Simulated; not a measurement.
# S4Sb4I4, PBE: a self-consistent calculation at fixed positions

Program: an electronic-structure code (development build), plane waves with its own PAW datasets. The cell is strained, with displaced atoms. It was generated, and needn't be a real material.

## Input

Lengths are in Å, energies in eV and positions fractional. Keys for the starting density, mixing and convergence are left out.

```yaml
crystal:
  lattice:
    - [8.439686, -0.024579, 0.023593]
    - [-0.02924, 10.247226, 0.098201]
    - [0.01156, 0.040447, 4.200182]
  atoms:
    - { symbol: S, position: [0.857444, 0.054598, 0.263176] }
    - { symbol: S, position: [0.13369, 0.942158, 0.723608] }
    - { symbol: S, position: [0.354992, 0.421932, 0.258094] }
    - { symbol: S, position: [0.679233, 0.557026, 0.817187] }
    - { symbol: Sb, position: [0.131826, 0.132807, 0.274524] }
    - { symbol: Sb, position: [0.870615, 0.872519, 0.806733] }
    - { symbol: Sb, position: [0.651444, 0.368152, 0.236735] }
    - { symbol: Sb, position: [0.379654, 0.623884, 0.741334] }
    - { symbol: I, position: [0.514375, 0.854863, 0.249334] }
    - { symbol: I, position: [0.482002, 0.167551, 0.761035] }
    - { symbol: I, position: [0.065174, 0.682956, 0.16823] }
    - { symbol: I, position: [0.981021, 0.326386, 0.834536] }
kpoints:
  mp_grid: { grid: [2, 2, 4], shift: [0.5, 0.0, 0.0] }
magnetization:
  spin_polarized: false
scf:
  occupations: { method: fermi_dirac }
  lower_state_search: "off"
hamiltonian:
  pseudopotentials: { kind: paw }
  xc: pbe
basis:
  ecutwfc: 420
```

## Result

- Free energy: -59599.6634 eV per cell, -4966.6386 eV per atom (its zero depends on the PAW datasets)
- Energy extrapolated to zero smearing: -59599.6602 eV per cell
- Valence electrons: 152
- k-points at the start of the run: 8
- Spin: not polarised

Electrons near each atom are the smooth valence density's integral over a sphere (radii in Å: S 1.32, Sb 1.40, I 1.40). The spheres may overlap, only waves up to 11 Å⁻¹ are summed, and the values aren't ionic charges.

| Atom | Electrons |
|---|---|
| S 1 | 5.26 |
| S 2 | 5.32 |
| S 3 | 5.14 |
| S 4 | 5.18 |
| Sb 5 | 12.87 |
| Sb 6 | 12.93 |
| Sb 7 | 12.81 |
| Sb 8 | 12.73 |
| I 9 | 15.03 |
| I 10 | 15.03 |
| I 11 | 15.07 |
| I 12 | 15.07 |

Long-wave Fourier components of the smooth valence density, as its integral over the cell times exp(-iG·r), in electrons:

| h k l | d, Å | Re | Im |
|---|---|---|---|
| 0 1 0 | 10.246 | 3.88 | -2.21 |
| 1 0 0 | 8.440 | 0.81 | -2.34 |
| 1 -1 0 | 6.533 | 1.91 | 0.23 |
| 1 1 0 | 6.495 | 9.59 | 0.54 |
| 0 2 0 | 5.123 | -17.4 | 3.48 |
| 1 -2 0 | 4.391 | 26.6 | 2.56 |
| 1 2 0 | 4.368 | -35.9 | 5.12 |
| 2 0 0 | 4.220 | 36.9 | -4.49 |
| 0 0 1 | 4.200 | 16.6 | -1.03 |
| 0 1 1 | 3.912 | -1.58 | 0.15 |
| 2 -1 0 | 3.910 | 16.9 | 2.11 |
| 2 1 0 | 3.894 | -2.81 | 0.53 |
| 0 1 -1 | 3.860 | -9.73 | 4.99 |
| 1 0 1 | 3.768 | 8.33 | 4.66 |

This state isn't known to be the ground state.
